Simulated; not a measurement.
# Ba8Sb8Li8As, r2SCAN: a self-consistent calculation at fixed positions

Program: an electronic-structure code (development build), plane waves with its own PAW datasets. The cell is a crystal's, with a point defect. It was generated, and needn't be a real material.

## Input

Lengths are in Å, energies in eV and positions fractional. Keys for the starting density, mixing and convergence are left out.

```yaml
crystal:
  lattice:
    - [7.529472, 4.35726, 0.008914]
    - [-5.007065, 8.692727, -0.013861]
    - [0.014579, -0.00631, 9.24225]
  atoms:
    - { symbol: Ba, position: [0.985435, 0.014107, 0.011597] }
    - { symbol: Ba, position: [0.004125, 0.502964, 0.00965] }
    - { symbol: Ba, position: [0.514929, 0.239857, 0.004775] }
    - { symbol: Ba, position: [0.496963, 0.759248, 0.004781] }
    - { symbol: Ba, position: [0.018117, 0.975736, 0.501369] }
    - { symbol: Ba, position: [0.999288, 0.50444, 0.506234] }
    - { symbol: Ba, position: [0.495034, 0.249119, 0.510828] }
    - { symbol: Ba, position: [0.508598, 0.748142, 0.516925] }
    - { symbol: Sb, position: [0.32572, 0.50262, 0.239431] }
    - { symbol: Sb, position: [0.359284, 0.996965, 0.257069] }
    - { symbol: Sb, position: [0.810271, 0.242258, 0.250404] }
    - { symbol: Sb, position: [0.813277, 0.743374, 0.247353] }
    - { symbol: Sb, position: [0.164316, 0.23788, 0.746964] }
    - { symbol: Sb, position: [0.169168, 0.740769, 0.750624] }
    - { symbol: Sb, position: [0.668144, 0.999943, 0.736207] }
    - { symbol: Sb, position: [0.66996, 0.50322, 0.751252] }
    - { symbol: Li, position: [0.150395, 0.268863, 0.257016] }
    - { symbol: Li, position: [0.154362, 0.757161, 0.250851] }
    - { symbol: Li, position: [0.644643, 0.004127, 0.266315] }
    - { symbol: Li, position: [0.669978, 0.502935, 0.2541] }
    - { symbol: Li, position: [0.32588, 0.993504, 0.745173] }
    - { symbol: Li, position: [0.337195, 0.485184, 0.745108] }
    - { symbol: Li, position: [0.835278, 0.242933, 0.739473] }
    - { symbol: Li, position: [0.837477, 0.757842, 0.756493] }
    - { symbol: As, position: [0.324609, 0.517459, 0.997692] }
kpoints:
  mp_grid: { grid: [2, 2, 2], shift: [0.5, 0.5, 0.5] }
magnetization:
  spin_polarized: false
scf:
  occupations: { method: fermi_dirac, width: 0.0128 }
  lower_state_search: "off"
hamiltonian:
  pseudopotentials: { kind: paw }
  xc: r2scan
basis:
  ecutwfc: 500
```

## Result

- Free energy: -106238.3614 eV per cell, -4249.5345 eV per atom (its zero depends on the PAW datasets)
- Energy extrapolated to zero smearing: -106238.3554 eV per cell
- Valence electrons: 239
- k-points at the start of the run: 4
- Spin: not polarised

Electrons near each atom are the smooth valence density's integral over a sphere (radii in Å: Ba 1.40, Sb 1.40, Li 1.40, As 1.40). The spheres may overlap, only waves up to 11 Å⁻¹ are summed, and the values aren't ionic charges.

| Atom | Electrons |
|---|---|
| Ba 1 | 7.31 |
| Ba 2 | 7.41 |
| Ba 3 | 7.35 |
| Ba 4 | 7.41 |
| Ba 5 | 7.33 |
| Ba 6 | 7.33 |
| Ba 7 | 7.33 |
| Ba 8 | 7.34 |
| Sb 9 | 13.41 |
| Sb 10 | 13.19 |
| Sb 11 | 13.18 |
| Sb 12 | 13.18 |
| Sb 13 | 13.16 |
| Sb 14 | 13.16 |
| Sb 15 | 13.19 |
| Sb 16 | 13.15 |
| Li 17 | 2.50 |
| Li 18 | 2.50 |
| Li 19 | 2.74 |
| Li 20 | 2.58 |
| Li 21 | 2.57 |
| Li 22 | 2.75 |
| Li 23 | 2.55 |
| Li 24 | 2.56 |
| As 25 | 14.56 |

Long-wave Fourier components of the smooth valence density, as the integral over the cell of the density times exp(-iG·r), in electrons:

| h k l | d, Å | Re | Im |
|---|---|---|---|
| 0 1 0 | 10.032 | -13.0 | 3.23 |
| 0 0 1 | 9.242 | 12.9 | 0.59 |
| 1 0 0 | 8.699 | -10.6 | -9.25 |
| 0 1 -1 | 6.807 | -15.8 | 0.78 |
| 0 1 1 | 6.788 | -15.8 | 0.41 |
| 1 1 0 | 6.579 | 4.59 | 13.1 |
| 1 -1 0 | 6.566 | 0.32 | 13.9 |
| 1 0 1 | 6.341 | -2.73 | -8.33 |
| 1 0 -1 | 6.328 | -8.54 | -14.6 |
| 1 -1 1 | 5.361 | 4.93 | 18.9 |
| 1 1 -1 | 5.360 | 6.98 | 9.14 |
| 1 1 1 | 5.359 | 10.8 | 13.5 |
| 1 -1 -1 | 5.344 | 3.16 | 11.7 |
| 0 2 0 | 5.016 | 12.5 | -7.68 |

This state isn't known to be the ground state.
